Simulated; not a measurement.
# H4Rb2N2, r2SCAN: a self-consistent calculation at fixed positions

Program: an electronic-structure code (development build), plane waves with its own PAW datasets. The cell is a known structure type with other elements put in, at an estimated volume. It was generated, and needn't be a real material.

## Input

Lengths are in Å, energies in eV and positions fractional. Keys for the starting density, mixing and convergence are left out.

```yaml
crystal:
  lattice:
    - [4.763012, 0.0, 0.0]
    - [0.0, 4.054688, 0.0]
    - [-0.653143, 0.0, 6.430108]
  atoms:
    - { symbol: H, position: [0.29, 0.04, 0.88] }
    - { symbol: H, position: [0.71, 0.54, 0.12] }
    - { symbol: H, position: [0.71, 0.96, 0.12] }
    - { symbol: H, position: [0.29, 0.46, 0.88] }
    - { symbol: Rb, position: [0.228, 0.25, 0.295] }
    - { symbol: Rb, position: [0.772, 0.75, 0.705] }
    - { symbol: "N", position: [0.289, 0.25, 0.778] }
    - { symbol: "N", position: [0.711, 0.75, 0.222] }
kpoints:
  mp_grid: { grid: [4, 5, 3], shift: [0.0, 0.0, 0.0] }
magnetization:
  spin_polarized: false
scf:
  occupations: { method: fermi_dirac }
  lower_state_search: "off"
hamiltonian:
  pseudopotentials: { kind: paw }
  xc: r2scan
basis:
  ecutwfc: 500
```

## Result

- Free energy: -7392.3182 eV per cell, -924.0398 eV per atom (its zero depends on the PAW datasets)
- Energy extrapolated to zero smearing: -7392.3182 eV per cell
- Valence electrons: 32
- k-points at the start of the run: 21
- Spin: not polarised

Electrons near each atom are the smooth valence density's integral over a sphere (radii in Å: H 0.66, Rb 1.40, N 1.02). The spheres may overlap, only waves up to 11 Å⁻¹ are summed, and the values aren't ionic charges.

| Atom | Electrons |
|---|---|
| H 1 | 0.88 |
| H 2 | 0.88 |
| H 3 | 0.88 |
| H 4 | 0.88 |
| Rb 5 | 7.47 |
| Rb 6 | 7.47 |
| N 7 | 5.07 |
| N 8 | 5.07 |

Long-wave Fourier components of the smooth valence density, as its integral over the cell times exp(-iG·r), in electrons:

| h k l | d, Å | Re | Im |
|---|---|---|---|
| 0 0 1 | 6.430 | 0.09 | 0.00 |
| 1 0 0 | 4.739 | -1.22 | 0.00 |
| 1 0 -1 | 4.013 | -0.60 | 0.00 |
| 1 0 1 | 3.643 | -1.64 | 0.00 |
| 0 1 1 | 3.430 | -0.94 | 0.00 |
| 0 1 -1 | 3.430 | 0.94 | 0.00 |
| 0 0 2 | 3.215 | -14.7 | 0.00 |
| 1 1 0 | 3.081 | -16.3 | 0.00 |
| 1 -1 0 | 3.081 | 16.3 | 0.00 |
| 1 1 -1 | 2.852 | 3.43 | 0.00 |
| 1 -1 -1 | 2.852 | -3.43 | 0.00 |
| 1 0 -2 | 2.795 | -7.63 | 0.00 |
| 1 1 1 | 2.710 | -1.98 | 0.00 |
| 1 -1 1 | 2.710 | 1.98 | 0.00 |

This state isn't known to be the ground state.
